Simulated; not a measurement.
# Zr2SeN2, r2SCAN: a self-consistent calculation at fixed positions

Program: an electronic-structure code (development build), plane waves with its own PAW datasets. The cell is a known structure type with other elements put in, at an estimated volume. It was generated, and needn't be a real material.

## Input

Lengths are in Å, energies in eV and positions fractional. Keys for the starting density, mixing and convergence are left out.

```yaml
crystal:
  lattice:
    - [1.828969, 3.167866, 0.0]
    - [-1.828969, 3.167866, 0.0]
    - [0.0, 0.0, 6.506158]
  atoms:
    - { symbol: Zr, position: [0.6667, 0.6666, 0.2793] }
    - { symbol: Zr, position: [0.3333, 0.3334, 0.7207] }
    - { symbol: Se, position: [0.0, 0.0, 0.0] }
    - { symbol: "N", position: [0.6667, 0.6666, 0.6287] }
    - { symbol: "N", position: [0.3333, 0.3334, 0.3713] }
kpoints:
  mp_grid: { grid: [6, 6, 3], shift: [0.0, 0.0, 0.5] }
magnetization:
  spin_polarized: false
scf:
  occupations: { method: fermi_dirac }
  lower_state_search: "off"
hamiltonian:
  pseudopotentials: { kind: paw }
  xc: r2scan
basis:
  ecutwfc: 500
```

## Result

- Free energy: -14646.5270 eV per cell, -2929.3054 eV per atom (its zero depends on the PAW datasets)
- Energy extrapolated to zero smearing: -14646.5269 eV per cell
- Valence electrons: 50
- k-points at the start of the run: 34
- Spin: not polarised

Electrons near each atom are the smooth valence density's integral over a sphere (radii in Å: Zr 1.40, Se 1.40, N 1.02). The spheres may overlap, only waves up to 11 Å⁻¹ are summed, and the values aren't ionic charges.

| Atom | Electrons |
|---|---|
| Zr 1 | 10.10 |
| Zr 2 | 10.10 |
| Se 3 | 15.41 |
| N 4 | 4.97 |
| N 5 | 4.97 |

Long-wave Fourier components of the smooth valence density, as its integral over the cell times exp(-iG·r), in electrons:

| h k l | d, Å | Re | Im |
|---|---|---|---|
| 0 0 1 | 6.506 | 4.41 | 0.00 |
| 0 0 2 | 3.253 | -0.78 | 0.00 |
| 0 1 0 | 3.168 | 1.39 | 0.00 |
| 1 0 0 | 3.168 | 1.40 | 0.00 |
| 1 1 0 | 3.168 | 1.40 | 0.00 |
| 0 1 1 | 2.848 | 19.1 | 0.00 |
| 0 1 -1 | 2.848 | 8.86 | 0.00 |
| 1 0 1 | 2.848 | 19.1 | 0.00 |
| 1 0 -1 | 2.848 | 8.85 | 0.00 |
| 1 1 1 | 2.848 | 8.85 | 0.00 |
| 1 1 -1 | 2.848 | 19.1 | 0.00 |
| 0 1 2 | 2.269 | 14.7 | 0.00 |
| 0 1 -2 | 2.269 | 10.7 | 0.00 |
| 1 0 2 | 2.269 | 14.7 | 0.00 |

This state isn't known to be the ground state.
